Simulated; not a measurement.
# MnPd3, a composed functional: a self-consistent calculation at fixed positions

Program: an electronic-structure code (development build), plane waves with its own PAW datasets. The cell is a known structure type with other elements put in, then strained and with its atoms displaced. It was generated, and needn't be a real material.

## Input

Lengths are in Å, energies in eV and positions fractional. Keys for the starting density, mixing and convergence are left out.

```yaml
crystal:
  lattice:
    - [3.819619, -0.026495, -0.026371]
    - [-0.026495, 3.821137, 0.018869]
    - [-0.026371, 0.018869, 3.898761]
  atoms:
    - { symbol: Mn, position: [0.963212, 0.999587, 0.019993], spin: 4.5 }
    - { symbol: Pd, position: [0.956996, 0.524987, 0.501655], spin: 1.0 }
    - { symbol: Pd, position: [0.547336, 0.031848, 0.517807], spin: 1.0 }
    - { symbol: Pd, position: [0.47381, 0.492247, 0.029766], spin: 1.0 }
kpoints:
  mp_grid: { grid: [5, 5, 5], shift: [0, 0, 0] }
magnetization:
  spin_polarized: true
scf:
  occupations: { method: methfessel_paxton, width: 0.2647 }
hamiltonian:
  pseudopotentials: { kind: paw }
  xc:
    exchange: hjs_pbesol
    correlation: pbesol
    exx: { coeff: 0.325, omega: 0.22 }
basis:
  ecutwfc: 420
```

## Result

- Free energy: -24680.3405 eV per cell, -6170.0851 eV per atom (its zero depends on the PAW datasets)
- Energy extrapolated to zero smearing: -24680.3411 eV per cell
- Valence electrons: 69
- k-points at the start of the run: 63
- Spin: collinear
- Total spin moment of the cell: about 5.3 μB

Electrons near each atom are the smooth valence density's integral over a sphere (radii in Å: Mn 1.40, Pd 1.40). The spheres may overlap, only waves up to 11 Å⁻¹ are summed, and the values aren't ionic charges. The spin moments are the program's own, from other spheres that don't overlap.

| Atom | Electrons | Spin moment, μB |
|---|---|---|
| Mn 1 | 14.29 | 4.27 |
| Pd 2 | 17.63 | 0.33 |
| Pd 3 | 17.66 | 0.34 |
| Pd 4 | 17.56 | 0.27 |

Long-wave Fourier components of the smooth valence density, as its integral over the cell times exp(-iG·r), in electrons:

| h k l | d, Å | Re | Im |
|---|---|---|---|
| 0 0 1 | 3.898 | -2.27 | -2.36 |
| 0 1 0 | 3.821 | -2.11 | -1.20 |
| 1 0 0 | 3.819 | -2.04 | 8.11 |
| 1 0 -1 | 2.747 | -0.81 | -5.31 |
| 0 1 1 | 2.742 | -0.68 | 1.81 |
| 1 -1 0 | 2.720 | -0.35 | 0.06 |
| 0 1 -1 | 2.716 | -0.91 | -1.90 |
| 1 0 1 | 2.710 | -1.62 | -5.75 |
| 1 1 0 | 2.683 | -0.15 | 8.37 |
| 1 -1 -1 | 2.248 | 32.8 | 9.31 |
| 1 -1 1 | 2.213 | 32.9 | 1.92 |
| 1 1 -1 | 2.213 | 32.0 | 4.07 |
| 1 1 1 | 2.207 | 32.1 | -2.88 |
| 0 0 2 | 1.949 | 27.8 | -6.16 |

This state isn't known to be the ground state.
